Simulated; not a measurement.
# PtSnZr, HSE06: a self-consistent calculation at fixed positions

Program: an electronic-structure code (development build), plane waves with its own PAW datasets. The cell is a known structure type with other elements put in, at an estimated volume. It was generated, and needn't be a real material.

## Input

Lengths are in Å, energies in eV and positions fractional. Keys for the starting density, mixing and convergence are left out.

```yaml
crystal:
  lattice:
    - [0.0, 3.058133, 3.058133]
    - [3.058133, 0.0, 3.058133]
    - [3.058133, 3.058133, 0.0]
  atoms:
    - { symbol: Pt, position: [0.5, 0.5, 0.5] }
    - { symbol: Sn, position: [0.0, 0.0, 0.0] }
    - { symbol: Zr, position: [0.25, 0.25, 0.25] }
kpoints:
  mp_grid: { grid: [3, 3, 3], shift: [0, 0, 0] }
magnetization:
  spin_polarized: false
scf:
  occupations: { method: cold, width: 0.0857 }
hamiltonian:
  pseudopotentials: { kind: paw }
  xc: hse06
basis:
  ecutwfc: 420
```

## Result

The hybrid ran on the mesh above. Its free energy and density were then corrected to a 5×5×5 mesh, by adding the change that a PBE run showed between the two meshes.

- Free energy: -22739.6103 eV per cell, -7579.8701 eV per atom (its zero depends on the PAW datasets)
- Valence electrons: 44
- k-points at the start of the run: 4
- Spin: not polarised

Electrons near each atom are the smooth valence density's integral over a sphere (radii in Å: Pt 1.40, Sn 1.40, Zr 1.40). The spheres may overlap, only waves up to 11 Å⁻¹ are summed, and the values aren't ionic charges.

| Atom | Electrons |
|---|---|
| Pt 1 | 17.26 |
| Sn 2 | 12.66 |
| Zr 3 | 10.57 |

Long-wave Fourier components of the smooth valence density, as its integral over the cell times exp(-iG·r), in electrons:

| h k l | d, Å | Re | Im |
|---|---|---|---|
| 0 0 1 | 3.531 | -3.16 | -6.98 |
| 0 1 0 | 3.531 | -3.16 | -6.98 |
| 1 0 0 | 3.531 | -3.16 | -6.98 |
| 1 1 1 | 3.531 | -3.16 | 6.98 |
| 0 1 1 | 3.058 | 13.3 | 0.00 |
| 1 0 1 | 3.058 | 13.3 | 0.00 |
| 1 1 0 | 3.058 | 13.3 | 0.00 |
| 0 1 -1 | 2.162 | 16.7 | 0.00 |
| 1 0 -1 | 2.162 | 16.7 | 0.00 |
| 1 1 2 | 2.162 | 16.7 | 0.00 |
| 1 -1 0 | 2.162 | 16.7 | 0.00 |
| 1 2 1 | 2.162 | 16.7 | 0.00 |
| 2 1 1 | 2.162 | 16.7 | 0.00 |
| 1 1 -1 | 1.844 | -0.79 | -2.57 |

This state isn't known to be the ground state.
